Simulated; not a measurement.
# ZrCo3B2, a composed functional: a self-consistent calculation at fixed positions

Program: an electronic-structure code (development build), plane waves with its own PAW datasets. The cell is strained, with displaced atoms. It was generated, and needn't be a real material.

## Input

Lengths are in Å, energies in eV and positions fractional. Keys for the starting density, mixing and convergence are left out.

```yaml
crystal:
  lattice:
    - [2.28965, 4.180136, -0.017584]
    - [-2.560957, 4.336775, 0.032521]
    - [-0.031353, 0.005396, 3.00916]
  atoms:
    - { symbol: Zr, position: [0.009411, 0.990899, 0.99218] }
    - { symbol: Co, position: [0.534945, 0.467446, 0.482136], spin: 3.0 }
    - { symbol: Co, position: [0.514274, 0.997051, 0.505143], spin: -3.0 }
    - { symbol: Co, position: [0.017059, 0.499417, 0.529176], spin: 3.0 }
    - { symbol: B, position: [0.32569, 0.350758, 0.955055] }
    - { symbol: B, position: [0.649085, 0.650837, 0.033086] }
kpoints:
  mp_grid: { grid: [5, 4, 6], shift: [0, 0, 0] }
magnetization:
  spin_polarized: true
scf:
  occupations: { method: fermi_dirac }
hamiltonian:
  pseudopotentials: { kind: paw }
  xc:
    exchange: pbe
    correlation: pbe
    exx: { coeff: 0.231, omega: 0.317 }
basis:
  ecutwfc: 420
```

## Result

- Free energy: -19872.1728 eV per cell, -3312.0288 eV per atom (its zero depends on the PAW datasets)
- Energy extrapolated to zero smearing: -19872.1421 eV per cell
- Valence electrons: 69
- k-points at the start of the run: 62
- Spin: collinear
- Total spin moment of the cell: about 0.7 μB

Electrons near each atom are the smooth valence density's integral over a sphere (radii in Å: Zr 1.40, Co 1.39, B 1.15). The spheres may overlap, only waves up to 11 Å⁻¹ are summed, and the values aren't ionic charges. The spin moments are the program's own, from other spheres that don't overlap.

| Atom | Electrons | Spin moment, μB |
|---|---|---|
| Zr 1 | 10.00 | 0.07 |
| Co 2 | 17.74 | 1.01 |
| Co 3 | 17.36 | -1.29 |
| Co 4 | 17.68 | 0.90 |
| B 5 | 3.33 | -0.02 |
| B 6 | 3.15 | -0.01 |

Long-wave Fourier components of the smooth valence density, as its integral over the cell times exp(-iG·r), in electrons:

| h k l | d, Å | Re | Im |
|---|---|---|---|
| 0 1 0 | 4.329 | -8.49 | -2.27 |
| 1 1 0 | 4.252 | -7.78 | 2.20 |
| 1 0 0 | 4.097 | -8.13 | 2.24 |
| 0 0 1 | 3.009 | -29.2 | 1.72 |
| 1 2 0 | 2.518 | -4.76 | -2.29 |
| 0 1 1 | 2.494 | 14.5 | 2.12 |
| 1 1 1 | 2.459 | 14.0 | -5.41 |
| 1 1 -1 | 2.453 | 15.5 | 1.69 |
| 0 1 -1 | 2.448 | 13.9 | 2.67 |
| 1 0 -1 | 2.444 | 13.5 | -5.71 |
| 1 -1 0 | 2.421 | -5.90 | -2.42 |
| 1 0 1 | 2.406 | 15.2 | 0.57 |
| 2 1 0 | 2.381 | -4.69 | 3.18 |
| 0 2 0 | 2.164 | 32.9 | 4.94 |

This state isn't known to be the ground state.
